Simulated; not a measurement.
# Al15N16, r2SCAN: a self-consistent calculation at fixed positions

Program: an electronic-structure code (development build), plane waves with its own PAW datasets. The cell is a slab in vacuum. It was generated, and needn't be a real material.

## Input

Lengths are in Å, energies in eV and positions fractional. Keys for the starting density, mixing and convergence are left out.

```yaml
crystal:
  lattice:
    - [12.44115636, 0.0, 0.0]
    - [-6.22057818, 10.77435746, 0.0]
    - [0.0, 0.0, 12.0]
  atoms:
    - { symbol: Al, position: [0.0, 0.25, 0.5] }
    - { symbol: Al, position: [0.0, 0.5, 0.5] }
    - { symbol: Al, position: [0.0, 0.75, 0.5] }
    - { symbol: Al, position: [0.25, 0.0, 0.5] }
    - { symbol: Al, position: [0.25, 0.25, 0.5] }
    - { symbol: Al, position: [0.25, 0.5, 0.5] }
    - { symbol: Al, position: [0.25, 0.75, 0.5] }
    - { symbol: Al, position: [0.5, 0.0, 0.5] }
    - { symbol: Al, position: [0.5, 0.25, 0.5] }
    - { symbol: Al, position: [0.5, 0.5, 0.5] }
    - { symbol: Al, position: [0.5, 0.75, 0.5] }
    - { symbol: Al, position: [0.75, 0.0, 0.5] }
    - { symbol: Al, position: [0.75, 0.25, 0.5] }
    - { symbol: Al, position: [0.75, 0.5, 0.5] }
    - { symbol: Al, position: [0.75, 0.75, 0.5] }
    - { symbol: "N", position: [0.083333333, 0.166666667, 0.5], spin: 0.3333 }
    - { symbol: "N", position: [0.083333333, 0.416666667, 0.5] }
    - { symbol: "N", position: [0.083333333, 0.666666667, 0.5] }
    - { symbol: "N", position: [0.083333333, 0.916666667, 0.5], spin: 0.3333 }
    - { symbol: "N", position: [0.333333333, 0.166666667, 0.5] }
    - { symbol: "N", position: [0.333333333, 0.416666667, 0.5] }
    - { symbol: "N", position: [0.333333333, 0.666666667, 0.5] }
    - { symbol: "N", position: [0.333333333, 0.916666667, 0.5] }
    - { symbol: "N", position: [0.583333333, 0.166666667, 0.5] }
    - { symbol: "N", position: [0.583333333, 0.416666667, 0.5] }
    - { symbol: "N", position: [0.583333333, 0.666666667, 0.5] }
    - { symbol: "N", position: [0.583333333, 0.916666667, 0.5] }
    - { symbol: "N", position: [0.833333333, 0.166666667, 0.5] }
    - { symbol: "N", position: [0.833333333, 0.416666667, 0.5] }
    - { symbol: "N", position: [0.833333333, 0.666666667, 0.5] }
    - { symbol: "N", position: [0.833333333, 0.916666667, 0.5], spin: 0.3333 }
kpoints:
  mp_grid: { grid: [2, 2, 1], shift: [0.0, 0.0, 0.0] }
magnetization:
  spin_polarized: true
scf:
  occupations: { method: fermi_dirac, width: 0.0647 }
hamiltonian:
  pseudopotentials: { kind: paw }
  xc: r2scan
basis:
  ecutwfc: 500
total_charge: -2
```

## Result

- Free energy: -14287.9647 eV per cell, -460.9021 eV per atom (its zero depends on the PAW datasets)
- Energy extrapolated to zero smearing: -14287.9329 eV per cell
- Valence electrons: 127
- k-points at the start of the run: 2
- Spin: collinear
- Total spin moment of the cell: about 1.0 μB

Electrons near each atom are the smooth valence density's integral over a sphere (radii in Å: Al 1.40, N 1.02). The spheres may overlap, only waves up to 11 Å⁻¹ are summed, and the values aren't ionic charges. The spin moments are the program's own, from other spheres that don't overlap.

| Atom | Electrons | Spin moment, μB |
|---|---|---|
| Al 1 | 3.47 | 0.00 |
| Al 2 | 3.48 | 0.00 |
| Al 3 | 3.47 | 0.00 |
| Al 4 | 3.47 | 0.00 |
| Al 5 | 3.47 | 0.00 |
| Al 6 | 3.46 | 0.00 |
| Al 7 | 3.46 | 0.00 |
| Al 8 | 3.48 | 0.00 |
| Al 9 | 3.48 | 0.00 |
| Al 10 | 3.48 | 0.00 |
| Al 11 | 3.46 | 0.00 |
| Al 12 | 3.47 | 0.00 |
| Al 13 | 3.48 | 0.00 |
| Al 14 | 3.48 | 0.00 |
| Al 15 | 3.47 | 0.00 |
| N 16 | 4.84 | 0.26 |
| N 17 | 5.16 | 0.01 |
| N 18 | 5.16 | 0.01 |
| N 19 | 4.84 | 0.26 |
| N 20 | 5.16 | 0.00 |
| N 21 | 5.16 | 0.01 |
| N 22 | 5.16 | 0.00 |
| N 23 | 5.16 | 0.01 |
| N 24 | 5.16 | 0.00 |
| N 25 | 5.16 | 0.00 |
| N 26 | 5.16 | 0.01 |
| N 27 | 5.16 | 0.01 |
| N 28 | 5.16 | 0.00 |
| N 29 | 5.16 | 0.00 |
| N 30 | 5.16 | 0.00 |
| N 31 | 4.84 | 0.26 |

Long-wave Fourier components of the smooth valence density, as its integral over the cell times exp(-iG·r), in electrons:

| h k l | d, Å | Re | Im |
|---|---|---|---|
| 0 0 1 | 12.000 | -121 | 0.00 |
| 1 0 0 | 10.774 | -2.05 | -0.04 |
| 1 -1 0 | 10.774 | -2.05 | 0.04 |
| 0 1 0 | 10.774 | -2.05 | 0.04 |
| 1 0 1 | 8.017 | 1.95 | 0.02 |
| 1 0 -1 | 8.017 | 1.95 | 0.02 |
| 1 -1 1 | 8.017 | 1.95 | -0.02 |
| 1 -1 -1 | 8.017 | 1.95 | -0.02 |
| 0 1 1 | 8.017 | 1.95 | -0.02 |
| 0 1 -1 | 8.017 | 1.95 | -0.02 |
| 2 -1 0 | 6.221 | -1.69 | 0.00 |
| 1 1 0 | 6.221 | -1.69 | 0.00 |
| 1 -2 0 | 6.221 | -1.69 | 0.00 |
| 0 0 2 | 6.000 | 105 | 0.00 |

This state isn't known to be the ground state.
